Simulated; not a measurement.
# NdRh2Ge2, PBE: a self-consistent calculation at fixed positions

Program: an electronic-structure code (development build), plane waves with its own PAW datasets. The cell is a known structure type with other elements put in, then strained and with its atoms displaced. It was generated, and needn't be a real material.

## Input

Lengths are in Å, energies in eV and positions fractional. Keys for the starting density, mixing and convergence are left out.

```yaml
crystal:
  lattice:
    - [-0.086525, 4.255317, -0.009865]
    - [4.232772, -0.086525, 0.01234]
    - [2.057742, 2.096693, -5.311073]
  atoms:
    - { symbol: Nd, position: [0.025964, 0.020912, 0.002487] }
    - { symbol: Rh, position: [0.740337, 0.223758, 0.508061] }
    - { symbol: Rh, position: [0.279138, 0.764204, 0.466452] }
    - { symbol: Ge, position: [0.35953, 0.355775, 0.257399] }
    - { symbol: Ge, position: [0.625536, 0.640701, 0.759286] }
kpoints:
  mp_grid: { grid: [5, 5, 4], shift: [0.5, 0.0, 0.5] }
magnetization:
  spin_polarized: false
scf:
  occupations: { method: fermi_dirac }
  lower_state_search: "off"
hamiltonian:
  pseudopotentials: { kind: paw }
  xc: pbe
basis:
  ecutwfc: 420
```

## Result

- Free energy: -28729.0685 eV per cell, -5745.8137 eV per atom (its zero depends on the PAW datasets)
- Energy extrapolated to zero smearing: -28728.7307 eV per cell
- Valence electrons: 76
- k-points at the start of the run: 50
- Spin: not polarised

Electrons near each atom are the smooth valence density's integral over a sphere (radii in Å: Nd 1.40, Rh 1.40, Ge 1.40). The spheres may overlap, only waves up to 11 Å⁻¹ are summed, and the values aren't ionic charges.

| Atom | Electrons |
|---|---|
| Nd 1 | 11.45 |
| Rh 2 | 16.34 |
| Rh 3 | 16.36 |
| Ge 4 | 13.34 |
| Ge 5 | 13.15 |

Long-wave Fourier components of the smooth valence density, as its integral over the cell times exp(-iG·r), in electrons:

| h k l | d, Å | Re | Im |
|---|---|---|---|
| 0 0 1 | 5.312 | -18.0 | -2.49 |
| 1 0 1 | 3.954 | -8.19 | -1.49 |
| 1 0 0 | 3.942 | -9.40 | -1.93 |
| 0 1 0 | 3.938 | -1.92 | -1.18 |
| 0 1 1 | 3.922 | -8.63 | -0.57 |
| 1 -1 0 | 3.062 | 4.45 | 2.66 |
| 1 1 1 | 2.940 | 3.93 | -3.02 |
| 1 0 2 | 2.727 | 20.4 | -1.54 |
| 0 1 -1 | 2.723 | 14.8 | 0.45 |
| 1 0 -1 | 2.715 | 23.8 | -0.22 |
| 0 1 2 | 2.708 | 14.1 | -2.50 |
| 1 -1 1 | 2.661 | 23.5 | -0.61 |
| 0 0 2 | 2.656 | 5.69 | 4.67 |
| 1 -1 -1 | 2.644 | 25.2 | -3.36 |

This state isn't known to be the ground state.
